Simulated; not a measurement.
# S6PdTa2, r2SCAN: a self-consistent calculation at fixed positions

Program: an electronic-structure code (development build), plane waves with its own PAW datasets. The cell is strained, with displaced atoms. It was generated, and needn't be a real material.

## Input

Lengths are in Å, energies in eV and positions fractional. Keys for the starting density, mixing and convergence are left out.

```yaml
crystal:
  lattice:
    - [-0.020771, 3.305483, -0.024104]
    - [5.885208, -1.690154, 0.031354]
    - [-1.607452, 1.728922, -8.918128]
  atoms:
    - { symbol: S, position: [0.97587, 0.789074, 0.761062] }
    - { symbol: S, position: [0.067078, 0.224813, 0.243356] }
    - { symbol: Pd, position: [0.926053, 0.974801, 0.995498] }
    - { symbol: S, position: [0.794868, 0.707096, 0.129431] }
    - { symbol: S, position: [0.235874, 0.322861, 0.87517] }
    - { symbol: Ta, position: [0.302641, 0.942019, 0.289571] }
    - { symbol: Ta, position: [0.64897, 0.061736, 0.721499] }
    - { symbol: S, position: [0.292057, 0.210683, 0.536244] }
    - { symbol: S, position: [0.624176, 0.754484, 0.435439] }
kpoints:
  mp_grid: { grid: [6, 3, 2], shift: [0.5, 0.5, 0.5] }
magnetization:
  spin_polarized: false
scf:
  occupations: { method: fermi_dirac, width: 0.1054 }
  lower_state_search: "off"
hamiltonian:
  pseudopotentials: { kind: paw }
  xc: r2scan
basis:
  ecutwfc: 500
```

## Result

- Free energy: -32316.5101 eV per cell, -3590.7233 eV per atom (its zero depends on the PAW datasets)
- Energy extrapolated to zero smearing: -32316.4981 eV per cell
- Valence electrons: 80
- k-points at the start of the run: 18
- Spin: not polarised

Electrons near each atom are the smooth valence density's integral over a sphere (radii in Å: S 1.32, Pd 1.40, Ta 1.40). The spheres may overlap, only waves up to 11 Å⁻¹ are summed, and the values aren't ionic charges.

| Atom | Electrons |
|---|---|
| S 1 | 5.68 |
| S 2 | 5.49 |
| Pd 3 | 17.67 |
| S 4 | 5.65 |
| S 5 | 5.39 |
| Ta 6 | 11.47 |
| Ta 7 | 11.24 |
| S 8 | 5.40 |
| S 9 | 5.38 |

Long-wave Fourier components of the smooth valence density, as its integral over the cell times exp(-iG·r), in electrons:

| h k l | d, Å | Re | Im |
|---|---|---|---|
| 0 0 1 | 8.900 | 9.82 | -0.40 |
| 0 1 0 | 5.779 | 34.8 | 2.64 |
| 0 1 -1 | 5.301 | 0.71 | 2.06 |
| 0 1 1 | 4.492 | 14.2 | 2.89 |
| 0 0 2 | 4.450 | -3.90 | 3.40 |
| 0 1 -2 | 3.879 | -0.24 | 0.76 |
| 0 1 2 | 3.255 | -1.18 | 2.50 |
| 1 -1 1 | 3.171 | 8.17 | 1.78 |
| 1 0 0 | 3.139 | 8.16 | 2.77 |
| 1 -1 0 | 3.102 | 13.0 | 2.24 |
| 1 0 1 | 3.102 | 7.42 | 5.51 |
| 0 0 3 | 2.967 | 11.6 | -0.39 |
| 0 2 -1 | 2.906 | 5.90 | 3.62 |
| 0 2 0 | 2.889 | 7.25 | 3.44 |

This state isn't known to be the ground state.
